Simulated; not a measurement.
# Ba2CuWO5, r2SCAN: a self-consistent calculation at fixed positions

Program: an electronic-structure code (development build), plane waves with its own PAW datasets. The cell is a crystal's, with a point defect. It was generated, and needn't be a real material.

## Input

Lengths are in Å, energies in eV and positions fractional. Keys for the starting density, mixing and convergence are left out.

```yaml
crystal:
  lattice:
    - [-0.033992, 5.573779, -0.001463]
    - [5.620336, -0.033992, 0.00878]
    - [2.786359, 2.771029, -4.438322]
  atoms:
    - { symbol: Ba, position: [0.755073, 0.257181, 0.499908] }
    - { symbol: Ba, position: [0.243523, 0.748573, 0.519555] }
    - { symbol: Cu, position: [0.01506, 0.00232, 0.987397] }
    - { symbol: W, position: [0.502758, 0.492534, 0.989915] }
    - { symbol: O, position: [0.235856, 0.265895, 0.000757] }
    - { symbol: O, position: [0.276359, 0.767604, 0.993354] }
    - { symbol: O, position: [0.76854, 0.736181, 0.992] }
    - { symbol: O, position: [0.727124, 0.239578, 0.994346] }
    - { symbol: O, position: [0.717235, 0.730991, 0.550362] }
kpoints:
  mp_grid: { grid: [4, 4, 4], shift: [0.0, 0.5, 0.0] }
magnetization:
  spin_polarized: false
scf:
  occupations: { method: fermi_dirac }
  lower_state_search: "off"
hamiltonian:
  pseudopotentials: { kind: paw }
  xc: r2scan
total_charge: -2
basis:
  ecutwfc: 500
```

## Result

- Free energy: -31782.2225 eV per cell, -3531.3581 eV per atom (its zero depends on the PAW datasets)
- Energy extrapolated to zero smearing: -31782.1313 eV per cell
- Valence electrons: 85
- k-points at the start of the run: 32
- Spin: not polarised

Electrons near each atom are the smooth valence density's integral over a sphere (radii in Å: Ba 1.40, Cu 1.40, W 1.40, O 0.95). The spheres may overlap, only waves up to 11 Å⁻¹ are summed, and the values aren't ionic charges.

| Atom | Electrons |
|---|---|
| Ba 1 | 7.49 |
| Ba 2 | 7.49 |
| Cu 3 | 19.03 |
| W 4 | 13.31 |
| O 5 | 5.82 |
| O 6 | 5.77 |
| O 7 | 5.77 |
| O 8 | 5.80 |
| O 9 | 5.78 |

Long-wave Fourier components of the smooth valence density, as its integral over the cell times exp(-iG·r), in electrons:

| h k l | d, Å | Re | Im |
|---|---|---|---|
| 0 1 0 | 4.756 | 5.43 | 4.56 |
| 0 1 1 | 4.743 | 4.63 | -5.08 |
| 1 0 1 | 4.722 | 5.38 | -6.01 |
| 1 0 0 | 4.720 | 5.18 | 3.73 |
| 0 0 1 | 4.442 | 31.2 | 4.90 |
| 1 -1 0 | 3.982 | 20.3 | -1.86 |
| 1 1 1 | 3.934 | 20.2 | 1.20 |
| 1 -1 1 | 2.969 | 23.7 | 0.37 |
| 1 -1 -1 | 2.961 | 23.5 | -4.40 |
| 1 1 0 | 2.947 | 23.4 | -2.94 |
| 1 1 2 | 2.942 | 23.2 | 2.39 |
| 0 2 1 | 2.810 | 14.3 | 0.81 |
| 2 0 1 | 2.787 | 14.3 | -1.34 |
| 0 1 -1 | 2.623 | 9.96 | -4.88 |

This state isn't known to be the ground state.
